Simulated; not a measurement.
# Ce2Pt2Si4, PBE: a self-consistent calculation at fixed positions

Program: an electronic-structure code (development build), plane waves with its own PAW datasets. The cell is strained, with displaced atoms. It was generated, and needn't be a real material.

## Input

Lengths are in Å, energies in eV and positions fractional. Keys for the starting density, mixing and convergence are left out.

```yaml
crystal:
  lattice:
    - [4.246083, -0.000309, 0.001594]
    - [2.123644, -8.273067, 0.004403]
    - [-0.001575, 0.001828, -4.198191]
  atoms:
    - { symbol: Ce, position: [0.095736, 0.789363, 0.776729] }
    - { symbol: Ce, position: [0.833035, 0.229293, 0.274744] }
    - { symbol: Pt, position: [0.309877, 0.37827, 0.779805] }
    - { symbol: Pt, position: [0.693358, 0.642894, 0.275986] }
    - { symbol: Si, position: [0.762701, 0.494199, 0.732992] }
    - { symbol: Si, position: [0.199706, 0.501168, 0.24572] }
    - { symbol: Si, position: [0.497468, 0.096155, 0.74385] }
    - { symbol: Si, position: [0.546202, 0.908186, 0.267997] }
kpoints:
  mp_grid: { grid: [5, 2, 4], shift: [0.0, 0.5, 0.5] }
magnetization:
  spin_polarized: false
scf:
  occupations: { method: fermi_dirac }
  lower_state_search: "off"
hamiltonian:
  pseudopotentials: { kind: paw }
  xc: pbe
basis:
  ecutwfc: 420
```

## Result

- Free energy: -40746.4880 eV per cell, -5093.3110 eV per atom (its zero depends on the PAW datasets)
- Energy extrapolated to zero smearing: -40746.3231 eV per cell
- Valence electrons: 76
- k-points at the start of the run: 20
- Spin: not polarised

Electrons near each atom are the smooth valence density's integral over a sphere (radii in Å: Ce 1.40, Pt 1.40, Si 1.40). The spheres may overlap, only waves up to 11 Å⁻¹ are summed, and the values aren't ionic charges.

| Atom | Electrons |
|---|---|
| Ce 1 | 9.35 |
| Ce 2 | 9.41 |
| Pt 3 | 17.63 |
| Pt 4 | 17.62 |
| Si 5 | 4.11 |
| Si 6 | 4.26 |
| Si 7 | 3.49 |
| Si 8 | 3.65 |

Long-wave Fourier components of the smooth valence density, as its integral over the cell times exp(-iG·r), in electrons:

| h k l | d, Å | Re | Im |
|---|---|---|---|
| 0 1 0 | 8.273 | -19.7 | 1.10 |
| 0 0 1 | 4.198 | -0.10 | -0.09 |
| 0 2 0 | 4.136 | -9.76 | 1.94 |
| 1 1 0 | 4.113 | -4.85 | 3.39 |
| 1 0 0 | 4.113 | -3.71 | 2.91 |
| 0 1 -1 | 3.745 | -9.07 | -0.87 |
| 0 1 1 | 3.742 | 8.28 | -1.88 |
| 1 2 0 | 3.365 | 17.9 | -3.42 |
| 1 -1 0 | 3.364 | 13.3 | -0.35 |
| 0 2 -1 | 2.948 | 22.4 | 1.04 |
| 0 2 1 | 2.945 | -21.7 | 7.26 |
| 1 1 -1 | 2.939 | 22.2 | 3.13 |
| 1 0 -1 | 2.939 | -23.7 | -5.62 |
| 1 0 1 | 2.937 | 24.3 | -3.78 |

This state isn't known to be the ground state.
